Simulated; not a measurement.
# Cs2HSe2O6, BLYP: a self-consistent calculation at fixed positions

Program: an electronic-structure code (development build), plane waves with its own PAW datasets. The cell is a known structure type with other elements put in, at an estimated volume. It was generated, and needn't be a real material.

## Input

Lengths are in Å, energies in eV and positions fractional. Keys for the starting density, mixing and convergence are left out.

```yaml
crystal:
  lattice:
    - [5.721512, 0.0, 0.0]
    - [-2.860756, 4.95498, 0.0]
    - [-2.860756, 1.65166, 6.809978]
  atoms:
    - { symbol: Cs, position: [0.80169, 0.19831, 0.40497] }
    - { symbol: Cs, position: [0.19831, 0.80169, 0.59503] }
    - { symbol: H, position: [0.0, 0.0, 0.0] }
    - { symbol: Se, position: [0.63057, 0.36943, 0.89161] }
    - { symbol: Se, position: [0.36943, 0.63057, 0.10839] }
    - { symbol: O, position: [0.74897, 0.25103, 0.78901] }
    - { symbol: O, position: [0.74897, 0.70893, 0.78901] }
    - { symbol: O, position: [0.29107, 0.25103, 0.78901] }
    - { symbol: O, position: [0.25103, 0.74897, 0.21099] }
    - { symbol: O, position: [0.70893, 0.74897, 0.21099] }
    - { symbol: O, position: [0.25103, 0.29107, 0.21099] }
kpoints:
  mp_grid: { grid: [4, 4, 3], shift: [0.5, 0.5, 0.0] }
magnetization:
  spin_polarized: false
scf:
  occupations: { method: methfessel_paxton, width: 0.1647 }
  lower_state_search: "off"
hamiltonian:
  pseudopotentials: { kind: paw }
  xc: blyp
basis:
  ecutwfc: 420
```

## Result

- Free energy: -25762.8181 eV per cell, -2342.0744 eV per atom (its zero depends on the PAW datasets)
- Energy extrapolated to zero smearing: -25762.8111 eV per cell
- Valence electrons: 87
- k-points at the start of the run: 16
- Spin: not polarised

Electrons near each atom are the smooth valence density's integral over a sphere (radii in Å: Cs 1.40, H 0.66, Se 1.40, O 0.95). The spheres may overlap, only waves up to 11 Å⁻¹ are summed, and the values aren't ionic charges.

| Atom | Electrons |
|---|---|
| Cs 1 | 6.73 |
| Cs 2 | 6.73 |
| H 3 | 0.28 |
| Se 4 | 17.16 |
| Se 5 | 17.16 |
| O 6 | 5.72 |
| O 7 | 5.72 |
| O 8 | 5.72 |
| O 9 | 5.72 |
| O 10 | 5.72 |
| O 11 | 5.72 |

Long-wave Fourier components of the smooth valence density, as its integral over the cell times exp(-iG·r), in electrons:

| h k l | d, Å | Re | Im |
|---|---|---|---|
| 0 0 1 | 6.810 | 20.0 | 0.00 |
| 1 0 0 | 4.815 | -16.5 | 0.00 |
| 0 1 0 | 4.815 | -16.5 | 0.00 |
| 1 -1 -1 | 4.815 | -16.5 | 0.00 |
| 0 1 1 | 4.458 | 0.47 | 0.00 |
| 1 0 -1 | 4.458 | 0.47 | 0.00 |
| 1 -1 0 | 4.458 | 0.46 | 0.00 |
| 1 0 1 | 3.556 | -30.8 | 0.00 |
| 0 1 -1 | 3.556 | -30.8 | 0.00 |
| 1 -1 -2 | 3.556 | -30.8 | 0.00 |
| 0 0 2 | 3.405 | -17.5 | 0.00 |
| 0 1 2 | 3.152 | 26.1 | 0.00 |
| 1 0 -2 | 3.152 | 26.1 | 0.00 |
| 1 -1 1 | 3.152 | 26.1 | 0.00 |

This state isn't known to be the ground state.
